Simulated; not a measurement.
# Pb2Zn4Zr2Se8, PBEsol: a self-consistent calculation at fixed positions

Program: an electronic-structure code (development build), plane waves with its own PAW datasets. The cell is a known structure type with other elements put in, at an estimated volume. It was generated, and needn't be a real material.

## Input

Lengths are in Å, energies in eV and positions fractional. Keys for the starting density, mixing and convergence are left out.

```yaml
crystal:
  lattice:
    - [0.0, 7.994719, 0.0]
    - [7.524774, -3.997359, 0.0]
    - [2.155517, 0.0, -6.217404]
  atoms:
    - { symbol: Pb, position: [0.62245, 0.0, 0.75] }
    - { symbol: Pb, position: [0.37755, 0.0, 0.25] }
    - { symbol: Zn, position: [0.62211, 0.4962, 0.77141] }
    - { symbol: Zn, position: [0.12591, 0.5038, 0.72859] }
    - { symbol: Zn, position: [0.37789, 0.5038, 0.22859] }
    - { symbol: Zn, position: [0.87409, 0.4962, 0.27141] }
    - { symbol: Zr, position: [0.12311, 0.0, 0.75] }
    - { symbol: Zr, position: [0.87689, 0.0, 0.25] }
    - { symbol: Se, position: [0.20173, 0.19744, 0.99644] }
    - { symbol: Se, position: [0.00429, 0.80256, 0.50356] }
    - { symbol: Se, position: [0.79827, 0.80256, 0.00356] }
    - { symbol: Se, position: [0.99571, 0.19744, 0.49644] }
    - { symbol: Se, position: [0.45103, 0.21746, 0.5331] }
    - { symbol: Se, position: [0.23357, 0.78254, 0.9669] }
    - { symbol: Se, position: [0.54897, 0.78254, 0.4669] }
    - { symbol: Se, position: [0.76643, 0.21746, 0.0331] }
kpoints:
  mp_grid: { grid: [3, 3, 3], shift: [0.0, 0.0, 0.0] }
magnetization:
  spin_polarized: false
scf:
  occupations: { method: gaussian, width: 0.038 }
  lower_state_search: "off"
hamiltonian:
  pseudopotentials: { kind: paw }
  xc: pbesol
basis:
  ecutwfc: 420
```

## Result

- Free energy: -88290.0317 eV per cell, -5518.1270 eV per atom (its zero depends on the PAW datasets)
- Energy extrapolated to zero smearing: -88290.0290 eV per cell
- Valence electrons: 228
- k-points at the start of the run: 10
- Spin: not polarised

Electrons near each atom are the smooth valence density's integral over a sphere (radii in Å: Pb 1.40, Zn 1.40, Zr 1.40, Se 1.40). The spheres may overlap, only waves up to 11 Å⁻¹ are summed, and the values aren't ionic charges.

| Atom | Electrons |
|---|---|
| Pb 1 | 12.01 |
| Pb 2 | 12.01 |
| Zn 3 | 10.78 |
| Zn 4 | 10.78 |
| Zn 5 | 10.78 |
| Zn 6 | 10.78 |
| Zr 7 | 10.41 |
| Zr 8 | 10.41 |
| Se 9 | 15.19 |
| Se 10 | 15.19 |
| Se 11 | 15.19 |
| Se 12 | 15.19 |
| Se 13 | 15.09 |
| Se 14 | 15.09 |
| Se 15 | 15.09 |
| Se 16 | 15.09 |

Long-wave Fourier components of the smooth valence density, as its integral over the cell times exp(-iG·r), in electrons:

| h k l | d, Å | Re | Im |
|---|---|---|---|
| 0 1 0 | 7.110 | 32.0 | 0.00 |
| 1 -1 0 | 6.969 | 10.1 | 0.00 |
| 1 0 0 | 6.969 | 10.1 | 0.00 |
| 1 0 1 | 5.060 | 11.1 | 0.00 |
| 1 -1 -1 | 5.060 | -11.1 | 0.00 |
| 1 0 -1 | 4.309 | -0.57 | 0.00 |
| 1 -1 1 | 4.309 | 0.57 | 0.00 |
| 1 1 0 | 4.077 | -0.31 | 0.00 |
| 1 -2 0 | 4.077 | -0.31 | 0.00 |
| 2 -1 0 | 3.997 | -5.98 | 0.00 |
| 1 -2 -1 | 3.959 | -3.66 | 0.00 |
| 1 1 1 | 3.959 | 3.66 | 0.00 |
| 0 2 0 | 3.555 | -14.2 | 0.00 |
| 2 -2 0 | 3.484 | 1.66 | 0.00 |

This state isn't known to be the ground state.
